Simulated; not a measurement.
# YbNi2Si2, PBE: a self-consistent calculation at fixed positions

Program: an electronic-structure code (development build), plane waves with its own PAW datasets. The cell is a known structure type with other elements put in, at an estimated volume. It was generated, and needn't be a real material.

## Input

Lengths are in Å, energies in eV and positions fractional. Keys for the starting density, mixing and convergence are left out.

```yaml
crystal:
  lattice:
    - [0.0, 4.003228, 0.0]
    - [4.003228, 0.0, 0.0]
    - [2.001614, 2.001614, -4.677113]
  atoms:
    - { symbol: Yb, position: [0.0, 0.0, 0.0] }
    - { symbol: Ni, position: [0.75, 0.25, 0.5] }
    - { symbol: Ni, position: [0.25, 0.75, 0.5] }
    - { symbol: Si, position: [0.375, 0.375, 0.25] }
    - { symbol: Si, position: [0.625, 0.625, 0.75] }
kpoints:
  mp_grid: { grid: [5, 5, 4], shift: [0.5, 0.5, 0.0] }
magnetization:
  spin_polarized: false
scf:
  occupations: { method: fermi_dirac, width: 0.0473 }
  lower_state_search: "off"
hamiltonian:
  pseudopotentials: { kind: paw }
  xc: pbe
basis:
  ecutwfc: 420
```

## Result

- Free energy: -26749.7080 eV per cell, -5349.9416 eV per atom (its zero depends on the PAW datasets)
- Energy extrapolated to zero smearing: -26749.6806 eV per cell
- Valence electrons: 68
- k-points at the start of the run: 33
- Spin: not polarised

Electrons near each atom are the smooth valence density's integral over a sphere (radii in Å: Yb 1.40, Ni 1.38, Si 1.40). The spheres may overlap, only waves up to 11 Å⁻¹ are summed, and the values aren't ionic charges.

| Atom | Electrons |
|---|---|
| Yb 1 | 22.09 |
| Ni 2 | 17.95 |
| Ni 3 | 17.95 |
| Si 4 | 3.74 |
| Si 5 | 3.74 |

Long-wave Fourier components of the smooth valence density, as its integral over the cell times exp(-iG·r), in electrons:

| h k l | d, Å | Re | Im |
|---|---|---|---|
| 0 0 1 | 4.677 | -11.7 | 0.00 |
| 0 1 0 | 3.680 | 15.8 | 0.00 |
| 0 1 1 | 3.680 | 15.8 | 0.00 |
| 1 0 0 | 3.680 | 15.8 | 0.00 |
| 1 0 1 | 3.680 | 15.8 | 0.00 |
| 1 1 1 | 2.831 | -8.85 | 0.00 |
| 1 -1 0 | 2.831 | -8.85 | 0.00 |
| 0 1 2 | 2.460 | 15.0 | 0.00 |
| 0 1 -1 | 2.460 | 15.0 | 0.00 |
| 1 0 2 | 2.460 | 15.0 | 0.00 |
| 1 0 -1 | 2.460 | 15.0 | 0.00 |
| 1 1 0 | 2.422 | 38.3 | 0.00 |
| 1 1 2 | 2.422 | 38.3 | 0.00 |
| 1 -1 1 | 2.422 | 38.3 | 0.00 |

This state isn't known to be the ground state.
